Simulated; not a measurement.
# CeZn5, r2SCAN0: a self-consistent calculation at fixed positions

Program: an electronic-structure code (development build), plane waves with its own PAW datasets. The cell is a known structure type with other elements put in, at an estimated volume. It was generated, and needn't be a real material.

## Input

Lengths are in Å, energies in eV and positions fractional. Keys for the starting density, mixing and convergence are left out.

```yaml
crystal:
  lattice:
    - [2.74087, 4.747321, 0.0]
    - [-2.74087, 4.747321, 0.0]
    - [0.0, 0.0, 4.25781]
  atoms:
    - { symbol: Ce, position: [0.0, 0.0, 0.0] }
    - { symbol: Zn, position: [0.3333, 0.3334, 0.0] }
    - { symbol: Zn, position: [0.6666, 0.6667, 0.0] }
    - { symbol: Zn, position: [0.5, 0.5, 0.5] }
    - { symbol: Zn, position: [0.5, 0.0, 0.5] }
    - { symbol: Zn, position: [0.0, 0.5, 0.5] }
kpoints:
  mp_grid: { grid: [2, 2, 3], shift: [0, 0, 0] }
magnetization:
  spin_polarized: false
scf:
  occupations: { method: fermi_dirac, width: 0.1156 }
hamiltonian:
  pseudopotentials: { kind: paw }
  xc: r2scan0
basis:
  ecutwfc: 500
```

## Result

The hybrid ran on the mesh above. Its free energy and density were then corrected to a 4×4×4 mesh, by adding the change that an r2SCAN run showed between the two meshes.

- Free energy: -23210.4629 eV per cell, -3868.4105 eV per atom (its zero depends on the PAW datasets)
- Valence electrons: 72
- k-points at the start of the run: 6
- Spin: not polarised

Electrons near each atom are the smooth valence density's integral over a sphere (radii in Å: Ce 1.40, Zn 1.40). The spheres may overlap, only waves up to 11 Å⁻¹ are summed, and the values aren't ionic charges.

| Atom | Electrons |
|---|---|
| Ce 1 | 9.14 |
| Zn 2 | 11.41 |
| Zn 3 | 11.41 |
| Zn 4 | 11.36 |
| Zn 5 | 11.35 |
| Zn 6 | 11.35 |

Long-wave Fourier components of the smooth valence density, as its integral over the cell times exp(-iG·r), in electrons:

| h k l | d, Å | Re | Im |
|---|---|---|---|
| 0 1 0 | 4.747 | -12.7 | 0.00 |
| 1 0 0 | 4.747 | -12.7 | 0.00 |
| 1 1 0 | 4.747 | -12.7 | 0.00 |
| 0 0 1 | 4.258 | -2.94 | 0.00 |
| 0 1 1 | 3.170 | 4.81 | 0.00 |
| 0 1 -1 | 3.170 | 4.81 | 0.00 |
| 1 0 1 | 3.170 | 4.81 | 0.00 |
| 1 0 -1 | 3.170 | 4.81 | 0.00 |
| 1 1 1 | 3.170 | 4.82 | 0.00 |
| 1 1 -1 | 3.170 | 4.82 | 0.00 |
| 1 -1 0 | 2.741 | 11.7 | 0.01 |
| 1 2 0 | 2.741 | 11.7 | -0.01 |
| 2 1 0 | 2.741 | 11.7 | 0.01 |
| 0 2 0 | 2.374 | 17.3 | 0.00 |

This state isn't known to be the ground state.
